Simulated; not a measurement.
# BaNiY2O5, PBE: a self-consistent calculation at fixed positions

Program: an electronic-structure code (development build), plane waves with its own PAW datasets. The cell is a known structure type with other elements put in, at an estimated volume. It was generated, and needn't be a real material.

## Input

Lengths are in Å, energies in eV and positions fractional. Keys for the starting density, mixing and convergence are left out.

```yaml
crystal:
  lattice:
    - [0.0, 5.819672, 0.0]
    - [3.742689, 0.0, 0.0]
    - [1.871344, 2.909836, -5.709897]
  atoms:
    - { symbol: Ba, position: [0.0, 0.0, 0.0] }
    - { symbol: Ni, position: [0.5, 0.5, 0.0] }
    - { symbol: "Y", position: [0.7026, 0.2026, 0.5948] }
    - { symbol: "Y", position: [0.2974, 0.7974, 0.4052] }
    - { symbol: O, position: [0.115, 0.356, 0.288] }
    - { symbol: O, position: [0.597, 0.356, 0.288] }
    - { symbol: O, position: [0.885, 0.644, 0.712] }
    - { symbol: O, position: [0.403, 0.644, 0.712] }
    - { symbol: O, position: [0.5, 0.0, 0.0] }
kpoints:
  mp_grid: { grid: [4, 5, 3], shift: [0.5, 0.0, 0.5] }
magnetization:
  spin_polarized: false
scf:
  occupations: { method: cold, width: 0.215 }
  lower_state_search: "off"
hamiltonian:
  pseudopotentials: { kind: paw }
  xc: pbe
basis:
  ecutwfc: 420
```

## Result

- Free energy: -22335.1168 eV per cell, -2481.6796 eV per atom (its zero depends on the PAW datasets)
- Energy extrapolated to zero smearing: -22335.0995 eV per cell
- Valence electrons: 80
- k-points at the start of the run: 30
- Spin: not polarised

Electrons near each atom are the smooth valence density's integral over a sphere (radii in Å: Ba 1.40, Ni 1.38, Y 1.40, O 0.95). The spheres may overlap, only waves up to 11 Å⁻¹ are summed, and the values aren't ionic charges.

| Atom | Electrons |
|---|---|
| Ba 1 | 7.37 |
| Ni 2 | 18.17 |
| Y 3 | 8.97 |
| Y 4 | 8.97 |
| O 5 | 5.65 |
| O 6 | 5.65 |
| O 7 | 5.65 |
| O 8 | 5.65 |
| O 9 | 5.78 |

Long-wave Fourier components of the smooth valence density, as its integral over the cell times exp(-iG·r), in electrons:

| h k l | d, Å | Re | Im |
|---|---|---|---|
| 0 0 1 | 5.710 | 9.71 | 0.00 |
| 1 0 0 | 5.185 | -20.6 | 0.00 |
| 1 0 1 | 5.185 | -20.6 | 0.00 |
| 0 1 0 | 3.557 | -13.7 | 0.00 |
| 0 1 1 | 3.557 | -13.7 | 0.00 |
| 1 0 -1 | 3.186 | -4.97 | 0.00 |
| 1 0 2 | 3.186 | -4.97 | 0.00 |
| 1 1 1 | 3.148 | 2.70 | 0.00 |
| 1 -1 0 | 3.148 | 2.70 | 0.00 |
| 2 0 1 | 2.910 | 13.4 | 0.00 |
| 0 0 2 | 2.855 | 8.80 | 0.00 |
| 1 1 0 | 2.757 | 19.4 | 0.00 |
| 1 1 2 | 2.757 | 19.4 | 0.00 |
| 1 -1 1 | 2.757 | 19.4 | 0.00 |

This state isn't known to be the ground state.
